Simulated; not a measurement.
# Zr2Cd4, RPBE: a self-consistent calculation at fixed positions

Program: an electronic-structure code (development build), plane waves with its own PAW datasets. The cell is a known structure type with other elements put in, at an estimated volume. It was generated, and needn't be a real material.

## Input

Lengths are in Å, energies in eV and positions fractional. Keys for the starting density, mixing and convergence are left out.

```yaml
crystal:
  lattice:
    - [0.0, 4.174884, 4.174884]
    - [4.174884, 0.0, 4.174884]
    - [4.174884, 4.174884, 0.0]
  atoms:
    - { symbol: Zr, position: [0.0, 0.0, 0.0] }
    - { symbol: Zr, position: [0.25, 0.25, 0.25] }
    - { symbol: Cd, position: [0.625, 0.625, 0.625] }
    - { symbol: Cd, position: [0.125, 0.625, 0.625] }
    - { symbol: Cd, position: [0.625, 0.625, 0.125] }
    - { symbol: Cd, position: [0.625, 0.125, 0.625] }
kpoints:
  mp_grid: { grid: [4, 4, 4], shift: [0.0, 0.0, 0.0] }
magnetization:
  spin_polarized: false
scf:
  occupations: { method: fermi_dirac }
  lower_state_search: "off"
hamiltonian:
  pseudopotentials: { kind: paw }
  xc: rpbe
basis:
  ecutwfc: 420
```

## Result

- Free energy: -41431.8844 eV per cell, -6905.3141 eV per atom (its zero depends on the PAW datasets)
- Energy extrapolated to zero smearing: -41431.7475 eV per cell
- Valence electrons: 104
- k-points at the start of the run: 8
- Spin: not polarised

Electrons near each atom are the smooth valence density's integral over a sphere (radii in Å: Zr 1.40, Cd 1.40). The spheres may overlap, only waves up to 11 Å⁻¹ are summed, and the values aren't ionic charges.

| Atom | Electrons |
|---|---|
| Zr 1 | 9.71 |
| Zr 2 | 9.71 |
| Cd 3 | 18.77 |
| Cd 4 | 18.77 |
| Cd 5 | 18.77 |
| Cd 6 | 18.77 |

Long-wave Fourier components of the smooth valence density, as its integral over the cell times exp(-iG·r), in electrons:

| h k l | d, Å | Re | Im |
|---|---|---|---|
| 0 0 1 | 4.821 | -15.1 | 15.1 |
| 0 1 0 | 4.821 | -15.1 | 15.1 |
| 1 0 0 | 4.821 | -15.1 | 15.1 |
| 1 1 1 | 4.821 | -15.1 | -15.1 |
| 0 1 -1 | 2.952 | 11.3 | 0.00 |
| 1 0 -1 | 2.952 | 11.3 | 0.00 |
| 1 1 2 | 2.952 | 11.3 | 0.00 |
| 1 -1 0 | 2.952 | 11.3 | 0.00 |
| 1 2 1 | 2.952 | 11.3 | 0.00 |
| 2 1 1 | 2.952 | 11.3 | 0.00 |
| 0 1 2 | 2.518 | 21.2 | 21.2 |
| 0 2 1 | 2.518 | 21.2 | 21.2 |
| 1 0 2 | 2.518 | 21.2 | 21.2 |
| 1 1 -1 | 2.518 | 21.2 | -21.2 |

This state isn't known to be the ground state.
